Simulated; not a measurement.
# K2As2F12, r2SCAN: a self-consistent calculation at fixed positions

Program: an electronic-structure code (development build), plane waves with its own PAW datasets. The cell is a slab in vacuum. It was generated, and needn't be a real material.

## Input

Lengths are in Å, energies in eV and positions fractional. Keys for the starting density, mixing and convergence are left out.

```yaml
crystal:
  lattice:
    - [5.037778, 0.0, 0.0]
    - [0.659512, -4.996185, 0.0]
    - [0.0, 0.0, 18.864322]
  atoms:
    - { symbol: K, position: [0.631878, 0.366682, 0.230905] }
    - { symbol: K, position: [0.783302, 0.223606, 0.491273] }
    - { symbol: As, position: [0.058912, 0.939719, 0.103994] }
    - { symbol: As, position: [0.202712, 0.790237, 0.360847] }
    - { symbol: F, position: [0.868639, 0.82355, 0.170034] }
    - { symbol: F, position: [0.024305, 0.675735, 0.435025] }
    - { symbol: F, position: [0.788281, 0.185182, 0.079164] }
    - { symbol: F, position: [0.934135, 0.0253, 0.339689] }
    - { symbol: F, position: [0.168958, 0.176212, 0.160618] }
    - { symbol: F, position: [0.315649, 0.026905, 0.421526] }
    - { symbol: F, position: [0.240567, 0.059165, 0.031991] }
    - { symbol: F, position: [0.39504, 0.910249, 0.292589] }
    - { symbol: F, position: [0.339033, 0.701332, 0.122664] }
    - { symbol: F, position: [0.485204, 0.560218, 0.383967] }
    - { symbol: F, position: [0.944978, 0.706387, 0.043637] }
    - { symbol: F, position: [0.103214, 0.555744, 0.302783] }
kpoints:
  mp_grid: { grid: [4, 4, 1], shift: [0.0, 0.0, 0.0] }
magnetization:
  spin_polarized: false
scf:
  occupations: { method: fermi_dirac, width: 0.08 }
  lower_state_search: "off"
hamiltonian:
  pseudopotentials: { kind: paw }
  xc: r2scan
basis:
  ecutwfc: 500
```

## Result

- Free energy: -22535.5662 eV per cell, -1408.4729 eV per atom (its zero depends on the PAW datasets)
- Energy extrapolated to zero smearing: -22535.5505 eV per cell
- Valence electrons: 132
- k-points at the start of the run: 10
- Spin: not polarised

Electrons near each atom are the smooth valence density's integral over a sphere (radii in Å: K 1.40, As 1.40, F 0.96). The spheres may overlap, only waves up to 11 Å⁻¹ are summed, and the values aren't ionic charges.

| Atom | Electrons |
|---|---|
| K 1 | 7.77 |
| K 2 | 7.76 |
| As 3 | 16.90 |
| As 4 | 16.89 |
| F 5 | 6.81 |
| F 6 | 6.77 |
| F 7 | 6.75 |
| F 8 | 6.78 |
| F 9 | 6.79 |
| F 10 | 6.77 |
| F 11 | 6.73 |
| F 12 | 6.75 |
| F 13 | 6.76 |
| F 14 | 6.77 |
| F 15 | 6.73 |
| F 16 | 6.77 |

Long-wave Fourier components of the smooth valence density, as its integral over the cell times exp(-iG·r), in electrons:

| h k l | d, Å | Re | Im |
|---|---|---|---|
| 0 0 1 | 18.864 | 1.24 | -82.9 |
| 0 0 2 | 9.432 | 5.97 | -0.04 |
| 0 0 3 | 6.288 | 7.20 | -44.6 |
| 0 1 0 | 4.996 | 24.8 | 20.3 |
| 1 0 0 | 4.995 | 27.1 | -21.4 |
| 0 1 1 | 4.830 | 28.9 | -15.5 |
| 0 1 -1 | 4.830 | -5.07 | 10.5 |
| 1 0 1 | 4.828 | -5.79 | -11.4 |
| 1 0 -1 | 4.828 | 28.4 | 15.6 |
| 0 0 4 | 4.716 | -25.8 | -14.1 |
| 0 1 2 | 4.415 | -3.57 | -14.6 |
| 0 1 -2 | 4.415 | 20.3 | 7.33 |
| 1 0 2 | 4.414 | 23.2 | -8.63 |
| 1 0 -2 | 4.414 | -2.45 | 14.4 |

This state isn't known to be the ground state.
